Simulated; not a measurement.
# Fe8Mn2Ga4, BLYP: a self-consistent calculation at fixed positions

Program: an electronic-structure code (development build), plane waves with its own PAW datasets. The cell is a known structure type with other elements put in, at an estimated volume. It was generated, and needn't be a real material.

## Input

Lengths are in Å, energies in eV and positions fractional. Keys for the starting density, mixing and convergence are left out.

```yaml
crystal:
  lattice:
    - [2.45614714, 7.36844042, -4.65612044]
    - [4.91229328, 0.0, 0.0]
    - [-2.45614714, 2.45614613, 4.65612044]
  atoms:
    - { symbol: Fe, position: [0.074, 0.361, 0.308], spin: 4.0 }
    - { symbol: Fe, position: [0.574, 0.361, 0.808], spin: 4.0 }
    - { symbol: Fe, position: [0.4365, 0.148, 0.2025], spin: 4.0 }
    - { symbol: Fe, position: [0.9365, 0.148, 0.7025], spin: 4.0 }
    - { symbol: Fe, position: [0.309, 0.873, 0.543], spin: 4.0 }
    - { symbol: Fe, position: [0.809, 0.873, 0.043], spin: 4.0 }
    - { symbol: Fe, position: [0.1805, 0.618, 0.9465], spin: 4.0 }
    - { symbol: Fe, position: [0.6805, 0.618, 0.4465], spin: 4.0 }
    - { symbol: Mn, position: [0.375, 0.75, 0.875], spin: 4.5 }
    - { symbol: Mn, position: [0.875, 0.75, 0.375], spin: 4.5 }
    - { symbol: Ga, position: [0.125, 0.25, 0.625], spin: 0.0 }
    - { symbol: Ga, position: [0.625, 0.25, 0.125], spin: 0.0 }
    - { symbol: Ga, position: [0.0, 0.0, 0.0], spin: 0.0 }
    - { symbol: Ga, position: [0.5, 0.0, 0.5], spin: 0.0 }
kpoints:
  mp_grid: { grid: [2, 4, 4], shift: [0.0, 0.0, 0.0] }
magnetization:
  spin_polarized: true
scf:
  occupations: { method: methfessel_paxton, width: 0.0367 }
hamiltonian:
  pseudopotentials: { kind: paw }
  xc: blyp
basis:
  ecutwfc: 420
```

## Result

- Free energy: -58866.7324 eV per cell, -4204.7666 eV per atom (its zero depends on the PAW datasets)
- Energy extrapolated to zero smearing: -58866.7324 eV per cell
- Valence electrons: 210
- k-points at the start of the run: 20
- Spin: collinear

Electrons near each atom are the smooth valence density's integral over a sphere (radii in Å: Fe 1.40, Mn 1.40, Ga 1.40). The spheres may overlap, only waves up to 11 Å⁻¹ are summed, and the values aren't ionic charges. The spin moments are the program's own, from other spheres that don't overlap.

| Atom | Electrons | Spin moment, μB |
|---|---|---|
| Fe 1 | 16.02 | 1.75 |
| Fe 2 | 16.02 | 1.75 |
| Fe 3 | 16.02 | 1.75 |
| Fe 4 | 16.02 | 1.75 |
| Fe 5 | 16.02 | 1.75 |
| Fe 6 | 16.02 | 1.75 |
| Fe 7 | 16.03 | 1.74 |
| Fe 8 | 16.03 | 1.74 |
| Mn 9 | 14.92 | -1.69 |
| Mn 10 | 14.92 | -1.69 |
| Ga 11 | 13.36 | -0.03 |
| Ga 12 | 13.36 | -0.03 |
| Ga 13 | 13.34 | -0.02 |
| Ga 14 | 13.34 | -0.02 |

Long-wave Fourier components of the smooth valence density, as its integral over the cell times exp(-iG·r), in electrons:

| h k l | d, Å | Re | Im |
|---|---|---|---|
| 1 0 -1 | 4.656 | -14.4 | 0.00 |
| 1 1 -1 | 4.345 | 19.3 | 1.44 |
| 2 0 0 | 4.345 | 19.3 | -1.44 |
| 0 1 0 | 4.345 | 19.3 | -1.44 |
| 1 0 1 | 4.345 | 19.3 | 1.44 |
| 1 -1 1 | 3.474 | -22.9 | 0.00 |
| 2 1 0 | 3.474 | -22.9 | 0.00 |
| 3 1 -1 | 2.784 | 54.7 | -86.7 |
| 2 -1 0 | 2.784 | 54.7 | 86.7 |
| 0 1 -2 | 2.784 | 54.7 | 86.7 |
| 1 1 1 | 2.784 | 54.7 | 86.8 |
| 3 0 -1 | 2.624 | 18.2 | -6.53 |
| 2 1 -2 | 2.624 | 18.2 | 6.53 |
| 1 -1 -1 | 2.624 | 18.2 | 6.53 |

This state isn't known to be the ground state.
